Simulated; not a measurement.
# KTbS2, PBE +U: a self-consistent calculation at fixed positions

Program: an electronic-structure code (development build), plane waves with its own PAW datasets. The cell is strained, with displaced atoms. It was generated, and needn't be a real material.

## Input

Lengths are in Å, energies in eV and positions fractional. Keys for the starting density, mixing and convergence are left out.

```yaml
crystal:
  lattice:
    - [3.987343, -0.003515, 0.002709]
    - [-1.996716, 3.479217, -0.011847]
    - [-1.98981, 1.139101, 7.184575]
  atoms:
    - { symbol: K, position: [0.989113, 0.9775, 0.011788] }
    - { symbol: Tb, position: [0.455429, 0.555378, 0.524244], spin: 6.0 }
    - { symbol: S, position: [0.312832, 0.755699, 0.771135] }
    - { symbol: S, position: [0.785981, 0.235747, 0.262097] }
kpoints:
  mp_grid: { grid: [5, 5, 3], shift: [0.0, 0.5, 0.0] }
magnetization:
  spin_polarized: true
scf:
  occupations: { method: gaussian, width: 0.0603 }
hamiltonian:
  pseudopotentials: { kind: paw }
  xc: pbe
  hubbard:
    projectors: atomic
    sites: [{ species: Tb, l: f, u: 7.36, j: 0.88 }]
    double_counting: amf
basis:
  ecutwfc: 420
```

## Result

- Free energy: -13301.4656 eV per cell, -3325.3664 eV per atom (its zero depends on the PAW datasets)
- Energy extrapolated to zero smearing: -13301.4656 eV per cell
- Valence electrons: 40
- k-points at the start of the run: 38
- Spin: collinear, with every site's spin moment under 0.01 μB

Electrons near each atom are the smooth valence density's integral over a sphere (radii in Å: K 1.40, Tb 1.40, S 1.32). The spheres may overlap, only waves up to 11 Å⁻¹ are summed, and the values aren't ionic charges.

| Atom | Electrons |
|---|---|
| K 1 | 7.99 |
| Tb 2 | 16.61 |
| S 3 | 5.41 |
| S 4 | 5.32 |

Eigenvalues of the Hubbard occupation matrices (spin up; spin down):

- Tb 2 4f: 0.00 0.00 0.01 1.00 1.00 1.00 1.00; 0.00 0.01 0.01 1.00 1.00 1.00 1.00

Long-wave Fourier components of the smooth valence density, as its integral over the cell times exp(-iG·r), in electrons:

| h k l | d, Å | Re | Im |
|---|---|---|---|
| 0 0 1 | 7.189 | -8.51 | 1.91 |
| 0 0 2 | 3.595 | 11.2 | -3.27 |
| 0 1 0 | 3.436 | -5.78 | 5.12 |
| 1 -1 -1 | 3.416 | -3.24 | -8.81 |
| 1 0 0 | 3.412 | -6.93 | -2.94 |
| 0 1 1 | 3.304 | 10.0 | -5.05 |
| 1 -1 0 | 3.300 | 9.51 | 8.94 |
| 1 0 -1 | 3.293 | 10.5 | 7.21 |
| 0 1 -1 | 2.930 | 21.0 | -0.44 |
| 1 -1 -2 | 2.908 | 16.6 | 8.61 |
| 1 0 1 | 2.908 | 20.7 | -0.69 |
| 1 -1 1 | 2.705 | -5.03 | -5.52 |
| 1 0 -2 | 2.700 | -4.08 | -4.87 |
| 0 1 2 | 2.699 | -4.17 | 6.43 |

This state isn't known to be the ground state. An open f shell has many self-consistent states, and a run often ends in a higher one.
